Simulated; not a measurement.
# Ru3B2Ce, RPBE: a self-consistent calculation at fixed positions

Program: an electronic-structure code (development build), plane waves with its own PAW datasets. The cell is strained, with displaced atoms. It was generated, and needn't be a real material.

## Input

Lengths are in Å, energies in eV and positions fractional. Keys for the starting density, mixing and convergence are left out.

```yaml
crystal:
  lattice:
    - [5.59027636, -0.02061159, 4.263e-05]
    - [-2.81298833, 4.81115221, 0.00631414]
    - [2.307e-05, 0.0039589, 3.12983759]
  atoms:
    - { symbol: Ru, position: [0.51433317, 0.00713608, 0.51496789] }
    - { symbol: Ru, position: [0.50797275, 0.49704929, 0.48739422] }
    - { symbol: Ru, position: [0.00157172, 0.51097053, 0.50138865] }
    - { symbol: B, position: [0.35874597, 0.67051784, 0.97916056] }
    - { symbol: B, position: [0.66505334, 0.32673878, 0.03930156] }
    - { symbol: Ce, position: [0.0003922, 0.00627036, 0.02796883] }
kpoints:
  mp_grid: { grid: [4, 4, 6], shift: [0.5, 0.0, 0.5] }
magnetization:
  spin_polarized: false
scf:
  occupations: { method: fermi_dirac }
  lower_state_search: "off"
hamiltonian:
  pseudopotentials: { kind: paw }
  xc: rpbe
basis:
  ecutwfc: 420
```

## Result

- Free energy: -24560.0393 eV per cell, -4093.3399 eV per atom (its zero depends on the PAW datasets)
- Energy extrapolated to zero smearing: -24559.9498 eV per cell
- Valence electrons: 66
- k-points at the start of the run: 48
- Spin: not polarised

Electrons near each atom are the smooth valence density's integral over a sphere (radii in Å: Ru 1.40, B 1.15, Ce 1.40). The spheres may overlap, only waves up to 11 Å⁻¹ are summed, and the values aren't ionic charges.

| Atom | Electrons |
|---|---|
| Ru 1 | 15.43 |
| Ru 2 | 15.43 |
| Ru 3 | 15.31 |
| B 4 | 2.94 |
| B 5 | 3.08 |
| Ce 6 | 9.41 |

Long-wave Fourier components of the smooth valence density, as its integral over the cell times exp(-iG·r), in electrons:

| h k l | d, Å | Re | Im |
|---|---|---|---|
| 1 -1 0 | 4.847 | -7.00 | -0.61 |
| 1 0 0 | 4.816 | -7.44 | 1.88 |
| 0 1 0 | 4.801 | -7.06 | -0.27 |
| 0 0 1 | 3.130 | -22.3 | -0.82 |
| 2 -1 0 | 2.795 | -2.87 | -0.83 |
| 1 -2 0 | 2.786 | -2.86 | 2.00 |
| 1 1 0 | 2.769 | -2.76 | 1.32 |
| 1 -1 -1 | 2.631 | 11.4 | 3.00 |
| 1 -1 1 | 2.628 | 10.5 | -1.15 |
| 1 0 1 | 2.626 | 10.9 | -1.65 |
| 0 1 1 | 2.625 | 10.5 | 0.68 |
| 1 0 -1 | 2.623 | 10.2 | -0.42 |
| 0 1 -1 | 2.619 | 11.2 | -1.02 |
| 2 -2 0 | 2.423 | 24.5 | -0.44 |

This state isn't known to be the ground state.
